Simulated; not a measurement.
# Mg2Co4, r2SCAN +U: a self-consistent calculation at fixed positions

Program: an electronic-structure code (development build), plane waves with its own PAW datasets. The cell is a known structure type with other elements put in, at an estimated volume. It was generated, and needn't be a real material.

## Input

Lengths are in Å, energies in eV and positions fractional. Keys for the starting density, mixing and convergence are left out.

```yaml
crystal:
  lattice:
    - [0.0, 3.372658, 3.372658]
    - [3.372658, 0.0, 3.372658]
    - [3.372658, 3.372658, 0.0]
  atoms:
    - { symbol: Mg, position: [0.0, 0.0, 0.0] }
    - { symbol: Mg, position: [0.25, 0.25, 0.25] }
    - { symbol: Co, position: [0.625, 0.625, 0.625] }
    - { symbol: Co, position: [0.125, 0.625, 0.625] }
    - { symbol: Co, position: [0.625, 0.625, 0.125] }
    - { symbol: Co, position: [0.625, 0.125, 0.625] }
kpoints:
  mp_grid: { grid: [5, 5, 5], shift: [0.0, 0.0, 0.0] }
magnetization:
  spin_polarized: false
scf:
  occupations: { method: gaussian, width: 0.0134 }
  lower_state_search: "off"
hamiltonian:
  pseudopotentials: { kind: paw }
  xc: r2scan
  hubbard:
    projectors: all-electron-ortho-atomic
    sites: [{ species: Co, l: d, u: 2.85, j: 0.96 }]
basis:
  ecutwfc: 500
```

## Result

- Free energy: -24371.4122 eV per cell, -4061.9020 eV per atom (its zero depends on the PAW datasets)
- Energy extrapolated to zero smearing: -24371.4110 eV per cell
- Valence electrons: 88
- k-points at the start of the run: 10
- Spin: not polarised

Electrons near each atom are the smooth valence density's integral over a sphere (radii in Å: Mg 1.40, Co 1.39). The spheres may overlap, only waves up to 11 Å⁻¹ are summed, and the values aren't ionic charges.

| Atom | Electrons |
|---|---|
| Mg 1 | 9.21 |
| Mg 2 | 9.21 |
| Co 3 | 16.93 |
| Co 4 | 16.93 |
| Co 5 | 16.93 |
| Co 6 | 16.93 |

Eigenvalues of the Hubbard occupation matrices (for one spin):

- Co 3 3d: 0.72 0.72 0.86 0.86 0.88
- Co 4 3d: 0.72 0.72 0.86 0.86 0.88
- Co 5 3d: 0.72 0.72 0.86 0.86 0.88
- Co 6 3d: 0.72 0.72 0.86 0.86 0.88

Long-wave Fourier components of the smooth valence density, as the integral over the cell of the density times exp(-iG·r), in electrons:

| h k l | d, Å | Re | Im |
|---|---|---|---|
| 0 0 1 | 3.894 | -12.1 | 12.1 |
| 0 1 0 | 3.894 | -12.1 | 12.1 |
| 1 0 0 | 3.894 | -12.1 | 12.1 |
| 1 1 1 | 3.894 | -12.1 | -12.1 |
| 0 1 -1 | 2.385 | 12.6 | 0.00 |
| 1 0 -1 | 2.385 | 12.6 | 0.00 |
| 1 1 2 | 2.385 | 12.6 | 0.00 |
| 1 2 1 | 2.385 | 12.6 | 0.00 |
| 1 -1 0 | 2.385 | 12.6 | 0.00 |
| 2 1 1 | 2.385 | 12.6 | 0.00 |
| 0 1 2 | 2.034 | 19.6 | 19.6 |
| 0 2 1 | 2.034 | 19.6 | 19.6 |
| 1 0 2 | 2.034 | 19.6 | 19.6 |
| 1 1 -1 | 2.034 | 19.6 | -19.6 |

This state isn't known to be the ground state. Spin polarisation was switched off, and a magnetic state may lie much lower.
